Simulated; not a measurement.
# Na2O4Rh2N, PBE: a self-consistent calculation at fixed positions

Program: an electronic-structure code (development build), plane waves with its own PAW datasets. The cell is a crystal's, with a point defect. It was generated, and needn't be a real material.

## Input

Lengths are in Å, energies in eV and positions fractional. Keys for the starting density, mixing and convergence are left out.

```yaml
crystal:
  lattice:
    - [4.86536, 2.750328, 0.028491]
    - [-1.645986, 2.792243, -0.096376]
    - [1.726125, 0.79104, 5.338768]
  atoms:
    - { symbol: Na, position: [0.978744, 0.954528, 0.005937] }
    - { symbol: Na, position: [0.496936, 0.538474, 0.993522] }
    - { symbol: O, position: [0.258825, 0.523981, 0.698437] }
    - { symbol: O, position: [0.760887, 0.99184, 0.712941] }
    - { symbol: O, position: [0.233245, 0.979801, 0.296841] }
    - { symbol: O, position: [0.740246, 0.48487, 0.294517] }
    - { symbol: Rh, position: [0.0232, 0.501172, 0.495304] }
    - { symbol: Rh, position: [0.509831, 0.995488, 0.475186] }
    - { symbol: "N", position: [0.171603, 0.926829, 0.63379] }
kpoints:
  mp_grid: { grid: [4, 6, 4], shift: [0.5, 0.0, 0.5] }
magnetization:
  spin_polarized: false
scf:
  occupations: { method: methfessel_paxton, width: 0.0466 }
  lower_state_search: "off"
hamiltonian:
  pseudopotentials: { kind: paw }
  xc: pbe
basis:
  ecutwfc: 420
```

## Result

- Free energy: -18422.0346 eV per cell, -2046.8927 eV per atom (its zero depends on the PAW datasets)
- Energy extrapolated to zero smearing: -18422.0343 eV per cell
- Valence electrons: 81
- k-points at the start of the run: 48
- Spin: not polarised

Electrons near each atom are the smooth valence density's integral over a sphere (radii in Å: Na 1.40, O 0.95, Rh 1.40, N 1.02). The spheres may overlap, only waves up to 11 Å⁻¹ are summed, and the values aren't ionic charges.

| Atom | Electrons |
|---|---|
| Na 1 | 8.71 |
| Na 2 | 8.44 |
| O 3 | 5.76 |
| O 4 | 5.56 |
| O 5 | 5.66 |
| O 6 | 5.61 |
| Rh 7 | 16.74 |
| Rh 8 | 16.74 |
| N 9 | 5.30 |

Long-wave Fourier components of the smooth valence density, as its integral over the cell times exp(-iG·r), in electrons:

| h k l | d, Å | Re | Im |
|---|---|---|---|
| 0 0 1 | 5.322 | -21.7 | 0.61 |
| 1 0 0 | 5.259 | 2.13 | -3.91 |
| 1 0 1 | 4.598 | 1.23 | 7.41 |
| 0 1 0 | 3.236 | 3.11 | 6.57 |
| 1 0 -1 | 3.233 | -3.35 | 2.20 |
| 0 1 -1 | 2.842 | 0.12 | 1.17 |
| 1 0 2 | 2.784 | -3.31 | -5.16 |
| 1 1 0 | 2.760 | -2.58 | 1.26 |
| 2 0 1 | 2.756 | -1.53 | 4.75 |
| 1 -1 0 | 2.752 | -7.03 | -0.21 |
| 1 -1 1 | 2.710 | 18.1 | 2.93 |
| 0 1 1 | 2.695 | -2.89 | 2.45 |
| 0 0 2 | 2.661 | 17.0 | 0.71 |
| 2 0 0 | 2.629 | 13.4 | -4.75 |

This state isn't known to be the ground state.
